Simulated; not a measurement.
# LaTiO3, r2SCAN: a self-consistent calculation at fixed positions

Program: an electronic-structure code (development build), plane waves with its own PAW datasets. The cell is a known structure type with other elements put in, at an estimated volume. It was generated, and needn't be a real material.

## Input

Lengths are in Å, energies in eV and positions fractional. Keys for the starting density, mixing and convergence are left out.

```yaml
crystal:
  lattice:
    - [3.90174596, 0.0, 0.0]
    - [0.0, 3.90174596, 0.0]
    - [0.0, 0.0, 3.95131798]
  atoms:
    - { symbol: La, position: [0.0, 0.0, 0.0] }
    - { symbol: Ti, position: [0.5, 0.5, 0.476] }
    - { symbol: O, position: [0.5, 0.5, 0.043] }
    - { symbol: O, position: [0.0, 0.5, 0.533] }
    - { symbol: O, position: [0.5, 0.0, 0.533] }
kpoints:
  mp_grid: { grid: [5, 5, 5], shift: [0.0, 0.0, 0.5] }
magnetization:
  spin_polarized: false
scf:
  occupations: { method: fermi_dirac }
  lower_state_search: "off"
hamiltonian:
  pseudopotentials: { kind: paw }
  xc: r2scan
basis:
  ecutwfc: 500
```

## Result

- Free energy: -10483.8273 eV per cell, -2096.7655 eV per atom (its zero depends on the PAW datasets)
- Energy extrapolated to zero smearing: -10483.7791 eV per cell
- Valence electrons: 41
- k-points at the start of the run: 18
- Spin: not polarised

Electrons near each atom are the smooth valence density's integral over a sphere (radii in Å: La 1.40, Ti 1.40, O 0.95). The spheres may overlap, only waves up to 11 Å⁻¹ are summed, and the values aren't ionic charges.

| Atom | Electrons |
|---|---|
| La 1 | 8.15 |
| Ti 2 | 12.54 |
| O 3 | 5.85 |
| O 4 | 5.79 |
| O 5 | 5.79 |

Long-wave Fourier components of the smooth valence density, as its integral over the cell times exp(-iG·r), in electrons:

| h k l | d, Å | Re | Im |
|---|---|---|---|
| 0 0 1 | 3.951 | -7.94 | -0.55 |
| 0 1 0 | 3.902 | -8.00 | 0.00 |
| 1 0 0 | 3.902 | -8.00 | 0.00 |
| 0 1 1 | 2.776 | 6.09 | 2.20 |
| 0 1 -1 | 2.776 | 6.09 | -2.20 |
| 1 0 1 | 2.776 | 6.09 | 2.20 |
| 1 0 -1 | 2.776 | 6.09 | -2.20 |
| 1 1 0 | 2.759 | 5.93 | 0.00 |
| 1 -1 0 | 2.759 | 5.93 | 0.00 |
| 1 1 1 | 2.262 | 7.08 | -3.30 |
| 1 1 -1 | 2.262 | 7.08 | 3.30 |
| 1 -1 1 | 2.262 | 7.08 | -3.30 |
| 1 -1 -1 | 2.262 | 7.08 | 3.30 |
| 0 0 2 | 1.976 | 14.0 | -2.60 |

This state isn't known to be the ground state.
